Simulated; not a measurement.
# Yb2Ni2Al4, PBE: a self-consistent calculation at fixed positions

Program: an electronic-structure code (development build), plane waves with its own PAW datasets. The cell is strained, with displaced atoms. It was generated, and needn't be a real material.

## Input

Lengths are in Å, energies in eV and positions fractional. Keys for the starting density, mixing and convergence are left out.

```yaml
crystal:
  lattice:
    - [3.961447, 0.000443, 0.021591]
    - [1.980182, -4.954708, -0.069201]
    - [-0.036467, -0.110404, -6.842756]
  atoms:
    - { symbol: Yb, position: [0.42612, 0.115713, 0.727069] }
    - { symbol: Yb, position: [0.588587, 0.88552, 0.229548] }
    - { symbol: Ni, position: [0.735716, 0.589946, 0.755499] }
    - { symbol: Ni, position: [0.288247, 0.420006, 0.234735] }
    - { symbol: Al, position: [0.138267, 0.674293, 0.945261] }
    - { symbol: Al, position: [0.879921, 0.322481, 0.445417] }
    - { symbol: Al, position: [0.893993, 0.315415, 0.057433] }
    - { symbol: Al, position: [0.139367, 0.677793, 0.55997] }
kpoints:
  mp_grid: { grid: [5, 4, 3], shift: [0.0, 0.5, 0.5] }
magnetization:
  spin_polarized: false
scf:
  occupations: { method: fermi_dirac }
  lower_state_search: "off"
hamiltonian:
  pseudopotentials: { kind: paw }
  xc: pbe
basis:
  ecutwfc: 420
```

## Result

- Free energy: -41422.7599 eV per cell, -5177.8450 eV per atom (its zero depends on the PAW datasets)
- Energy extrapolated to zero smearing: -41422.6014 eV per cell
- Valence electrons: 96
- k-points at the start of the run: 30
- Spin: not polarised

Electrons near each atom are the smooth valence density's integral over a sphere (radii in Å: Yb 1.40, Ni 1.38, Al 1.40). The spheres may overlap, only waves up to 11 Å⁻¹ are summed, and the values aren't ionic charges.

| Atom | Electrons |
|---|---|
| Yb 1 | 22.19 |
| Yb 2 | 22.16 |
| Ni 3 | 18.10 |
| Ni 4 | 18.09 |
| Al 5 | 2.51 |
| Al 6 | 2.35 |
| Al 7 | 2.47 |
| Al 8 | 2.38 |

Long-wave Fourier components of the smooth valence density, as its integral over the cell times exp(-iG·r), in electrons:

| h k l | d, Å | Re | Im |
|---|---|---|---|
| 0 0 1 | 6.840 | 1.90 | 0.06 |
| 0 1 0 | 4.953 | -0.21 | 0.71 |
| 0 1 1 | 4.075 | 5.86 | 3.30 |
| 0 1 -1 | 3.951 | -9.68 | 2.72 |
| 1 1 0 | 3.678 | -45.1 | 2.85 |
| 1 0 0 | 3.678 | -33.8 | 1.59 |
| 0 0 2 | 3.420 | -60.1 | -11.4 |
| 1 0 -1 | 3.269 | 10.5 | 0.08 |
| 1 1 1 | 3.242 | 17.7 | -2.47 |
| 1 1 -1 | 3.237 | -18.5 | 2.27 |
| 1 0 1 | 3.210 | -10.5 | 2.68 |
| 0 1 2 | 2.858 | -2.96 | -5.80 |
| 0 1 -2 | 2.773 | 1.32 | 4.03 |
| 1 2 0 | 2.536 | 1.33 | -1.72 |

This state isn't known to be the ground state.
